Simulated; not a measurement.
# Ru2Lu2, PBE: a self-consistent calculation at fixed positions

Program: an electronic-structure code (development build), plane waves with its own PAW datasets. The cell is strained, with displaced atoms. It was generated, and needn't be a real material.

## Input

Lengths are in Å, energies in eV and positions fractional. Keys for the starting density, mixing and convergence are left out.

```yaml
crystal:
  lattice:
    - [3.399884, -0.009626, -3.381874]
    - [-0.010355, 3.393847, -0.00073]
    - [3.381201, -0.011085, 3.363191]
  atoms:
    - { symbol: Ru, position: [0.017446, 0.460576, 0.547091] }
    - { symbol: Ru, position: [0.507579, 0.535693, 0.050577] }
    - { symbol: Lu, position: [0.010016, 0.990377, 0.002312] }
    - { symbol: Lu, position: [0.487549, 0.019943, 0.491653] }
kpoints:
  mp_grid: { grid: [4, 5, 4], shift: [0.0, 0.5, 0.0] }
magnetization:
  spin_polarized: false
scf:
  occupations: { method: fermi_dirac }
  lower_state_search: "off"
hamiltonian:
  pseudopotentials: { kind: paw }
  xc: pbe
basis:
  ecutwfc: 420
```

## Result

- Free energy: -41223.3038 eV per cell, -10305.8259 eV per atom (its zero depends on the PAW datasets)
- Energy extrapolated to zero smearing: -41223.2496 eV per cell
- Valence electrons: 82
- k-points at the start of the run: 42
- Spin: not polarised

Electrons near each atom are the smooth valence density's integral over a sphere (radii in Å: Ru 1.40, Lu 1.40). The spheres may overlap, only waves up to 11 Å⁻¹ are summed, and the values aren't ionic charges.

| Atom | Electrons |
|---|---|
| Ru 1 | 15.12 |
| Ru 2 | 15.12 |
| Lu 3 | 23.10 |
| Lu 4 | 23.14 |

Long-wave Fourier components of the smooth valence density, as the integral over the cell of the density times exp(-iG·r), in electrons:

| h k l | d, Å | Re | Im |
|---|---|---|---|
| 1 0 0 | 4.795 | -0.05 | -3.80 |
| 0 0 1 | 4.769 | -0.07 | -1.69 |
| 0 1 0 | 3.394 | 15.7 | -1.44 |
| 1 0 1 | 3.390 | 16.7 | 9.12 |
| 1 0 -1 | 3.373 | 15.9 | -5.30 |
| 1 -1 0 | 2.775 | 0.65 | -0.59 |
| 0 1 -1 | 2.771 | -1.07 | 7.94 |
| 1 1 0 | 2.765 | -0.24 | -2.91 |
| 0 1 1 | 2.759 | 1.32 | 6.13 |
| 1 -1 1 | 2.406 | 42.5 | -3.99 |
| 2 0 0 | 2.398 | 44.1 | -1.93 |
| 1 1 -1 | 2.393 | 43.8 | 2.25 |
| 1 -1 -1 | 2.392 | 43.3 | 3.74 |
| 1 1 1 | 2.391 | 43.1 | -5.56 |

This state isn't known to be the ground state.
